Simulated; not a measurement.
# MgI2, r2SCAN: a self-consistent calculation at fixed positions

Program: an electronic-structure code (development build), plane waves with its own PAW datasets. The cell is strained, with displaced atoms. It was generated, and needn't be a real material.

## Input

Lengths are in Å, energies in eV and positions fractional. Keys for the starting density, mixing and convergence are left out.

```yaml
crystal:
  lattice:
    - [4.142029, 0.002678, 0.02052]
    - [-2.068695, 3.616177, -0.087365]
    - [0.033899, -0.147084, 6.679258]
  atoms:
    - { symbol: Mg, position: [0.006613, 0.01924, 0.009642] }
    - { symbol: I, position: [0.35151, 0.691125, 0.768539] }
    - { symbol: I, position: [0.683493, 0.34361, 0.246957] }
kpoints:
  mp_grid: { grid: [5, 5, 3], shift: [0.5, 0.0, 0.0] }
magnetization:
  spin_polarized: false
scf:
  occupations: { method: fermi_dirac }
  lower_state_search: "off"
hamiltonian:
  pseudopotentials: { kind: paw }
  xc: r2scan
basis:
  ecutwfc: 500
```

## Result

- Free energy: -16986.0614 eV per cell, -5662.0205 eV per atom (its zero depends on the PAW datasets)
- Energy extrapolated to zero smearing: -16986.0614 eV per cell
- Valence electrons: 44
- k-points at the start of the run: 38
- Spin: not polarised

Electrons near each atom are the smooth valence density's integral over a sphere (radii in Å: Mg 1.40, I 1.40). The spheres may overlap, only waves up to 11 Å⁻¹ are summed, and the values aren't ionic charges.

| Atom | Electrons |
|---|---|
| Mg 1 | 8.84 |
| I 2 | 15.17 |
| I 3 | 15.18 |

Long-wave Fourier components of the smooth valence density, as its integral over the cell times exp(-iG·r), in electrons:

| h k l | d, Å | Re | Im |
|---|---|---|---|
| 0 0 1 | 6.674 | 11.0 | -0.64 |
| 0 1 0 | 3.615 | -3.20 | 0.26 |
| 1 0 0 | 3.596 | -4.14 | 0.98 |
| 1 -1 0 | 3.591 | -4.95 | 0.61 |
| 0 0 2 | 3.337 | -14.4 | 1.23 |
| 0 1 -1 | 3.238 | 25.6 | -1.55 |
| 1 -1 1 | 3.203 | -11.6 | 1.08 |
| 1 0 -1 | 3.183 | -11.9 | 1.32 |
| 1 0 1 | 3.149 | 24.4 | -3.48 |
| 1 -1 -1 | 3.123 | 23.9 | 1.81 |
| 0 1 1 | 3.123 | -12.0 | 1.73 |
| 0 1 -2 | 2.507 | 16.4 | -0.11 |
| 1 -1 2 | 2.482 | 13.3 | -0.94 |
| 1 0 -2 | 2.462 | 12.7 | 0.44 |

This state isn't known to be the ground state.
